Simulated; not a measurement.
# ErSe2Tl, PBE: a self-consistent calculation at fixed positions

Program: an electronic-structure code (development build), plane waves with its own PAW datasets. The cell is a known structure type with other elements put in, at an estimated volume. It was generated, and needn't be a real material.

## Input

Lengths are in Å, energies in eV and positions fractional. Keys for the starting density, mixing and convergence are left out.

```yaml
crystal:
  lattice:
    - [2.034384, 3.523655, 0.0]
    - [-2.034384, 3.523655, 0.0]
    - [-2.034384, 1.174548, 7.695724]
  atoms:
    - { symbol: Er, position: [0.0, 0.0, 0.0] }
    - { symbol: Se, position: [0.264, 0.472, 0.792] }
    - { symbol: Se, position: [0.736, 0.528, 0.208] }
    - { symbol: Tl, position: [0.5, 0.0, 0.5] }
kpoints:
  mp_grid: { grid: [5, 5, 3], shift: [0.0, 0.0, 0.5] }
magnetization:
  spin_polarized: false
scf:
  occupations: { method: gaussian, width: 0.0508 }
  lower_state_search: "off"
hamiltonian:
  pseudopotentials: { kind: paw }
  xc: pbe
basis:
  ecutwfc: 420
```

## Result

- Free energy: -34472.9317 eV per cell, -8618.2329 eV per atom (its zero depends on the PAW datasets)
- Energy extrapolated to zero smearing: -34472.9110 eV per cell
- Valence electrons: 67
- k-points at the start of the run: 24
- Spin: not polarised

Electrons near each atom are the smooth valence density's integral over a sphere (radii in Å: Er 1.40, Se 1.40, Tl 1.40). The spheres may overlap, only waves up to 11 Å⁻¹ are summed, and the values aren't ionic charges.

| Atom | Electrons |
|---|---|
| Er 1 | 19.97 |
| Se 2 | 15.05 |
| Se 3 | 15.05 |
| Tl 4 | 11.17 |

Long-wave Fourier components of the smooth valence density, as its integral over the cell times exp(-iG·r), in electrons:

| h k l | d, Å | Re | Im |
|---|---|---|---|
| 0 0 1 | 7.696 | 16.5 | 0.00 |
| 0 0 2 | 3.848 | 3.53 | 0.00 |
| 0 1 1 | 3.483 | 5.74 | 0.00 |
| 1 1 0 | 3.483 | 5.74 | 0.00 |
| 1 0 0 | 3.483 | 5.74 | 0.00 |
| 0 1 0 | 3.370 | 0.23 | 0.00 |
| 1 1 1 | 3.370 | 0.23 | 0.00 |
| 1 0 -1 | 3.370 | 0.23 | 0.00 |
| 0 1 2 | 3.007 | 42.0 | 0.00 |
| 1 0 1 | 3.007 | 42.0 | 0.00 |
| 1 1 -1 | 3.007 | 42.0 | 0.00 |
| 0 1 -1 | 2.801 | -1.43 | 0.00 |
| 1 0 -2 | 2.801 | -1.43 | 0.00 |
| 1 1 2 | 2.801 | -1.43 | 0.00 |

This state isn't known to be the ground state.
